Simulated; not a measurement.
# Pt4Ge4Eu4, PBE: a self-consistent calculation at fixed positions

Program: an electronic-structure code (development build), plane waves with its own PAW datasets. The cell is a known structure type with other elements put in, then strained and with its atoms displaced. It was generated, and needn't be a real material.

## Input

Lengths are in Å, energies in eV and positions fractional. Keys for the starting density, mixing and convergence are left out.

```yaml
crystal:
  lattice:
    - [7.320448, 0.06342, 0.082014]
    - [0.039004, 4.577209, -0.042857]
    - [0.085092, -0.072301, 7.703428]
  atoms:
    - { symbol: Pt, position: [0.200166, 0.23233, 0.094037] }
    - { symbol: Pt, position: [0.301446, 0.733637, 0.599148] }
    - { symbol: Pt, position: [0.680541, 0.235498, 0.409189] }
    - { symbol: Pt, position: [0.809015, 0.756948, 0.893893] }
    - { symbol: Ge, position: [0.324929, 0.264964, 0.411945] }
    - { symbol: Ge, position: [0.174576, 0.755099, 0.897097] }
    - { symbol: Ge, position: [0.825677, 0.23523, 0.086915] }
    - { symbol: Ge, position: [0.671015, 0.77806, 0.583507] }
    - { symbol: Eu, position: [0.99968, 0.253913, 0.685035] }
    - { symbol: Eu, position: [0.487579, 0.740139, 0.207914] }
    - { symbol: Eu, position: [0.499708, 0.250748, 0.805714] }
    - { symbol: Eu, position: [0.007193, 0.758731, 0.310531] }
kpoints:
  mp_grid: { grid: [3, 4, 3], shift: [0.0, 0.5, 0.0] }
magnetization:
  spin_polarized: false
scf:
  occupations: { method: fermi_dirac }
  lower_state_search: "off"
hamiltonian:
  pseudopotentials: { kind: paw }
  xc: pbe
basis:
  ecutwfc: 420
```

## Result

- Free energy: -102323.2896 eV per cell, -8526.9408 eV per atom (its zero depends on the PAW datasets)
- Energy extrapolated to zero smearing: -102321.6355 eV per cell
- Valence electrons: 196
- k-points at the start of the run: 18
- Spin: not polarised

Electrons near each atom are the smooth valence density's integral over a sphere (radii in Å: Pt 1.40, Ge 1.40, Eu 1.40). The spheres may overlap, only waves up to 11 Å⁻¹ are summed, and the values aren't ionic charges.

| Atom | Electrons |
|---|---|
| Pt 1 | 16.96 |
| Pt 2 | 17.07 |
| Pt 3 | 17.03 |
| Pt 4 | 16.97 |
| Ge 5 | 13.06 |
| Ge 6 | 13.02 |
| Ge 7 | 12.89 |
| Ge 8 | 13.03 |
| Eu 9 | 14.76 |
| Eu 10 | 14.74 |
| Eu 11 | 14.73 |
| Eu 12 | 14.73 |

Long-wave Fourier components of the smooth valence density, as its integral over the cell times exp(-iG·r), in electrons:

| h k l | d, Å | Re | Im |
|---|---|---|---|
| 0 0 1 | 7.701 | -3.95 | 1.95 |
| 1 0 0 | 7.318 | -1.33 | -3.03 |
| 1 0 1 | 5.365 | 16.2 | 1.84 |
| 1 0 -1 | 5.246 | 19.2 | -2.35 |
| 0 1 0 | 4.576 | 4.01 | -0.09 |
| 0 1 -1 | 3.967 | 11.8 | -0.50 |
| 1 1 0 | 3.911 | 3.14 | 6.78 |
| 0 1 1 | 3.901 | -8.16 | -2.37 |
| 0 0 2 | 3.850 | 0.68 | 2.39 |
| 1 -1 0 | 3.850 | 0.61 | 2.77 |
| 2 0 0 | 3.659 | -18.0 | -0.42 |
| 1 1 -1 | 3.493 | -3.17 | -2.00 |
| 1 -1 1 | 3.482 | 7.78 | -6.35 |
| 1 1 1 | 3.481 | -6.52 | -5.63 |

This state isn't known to be the ground state.
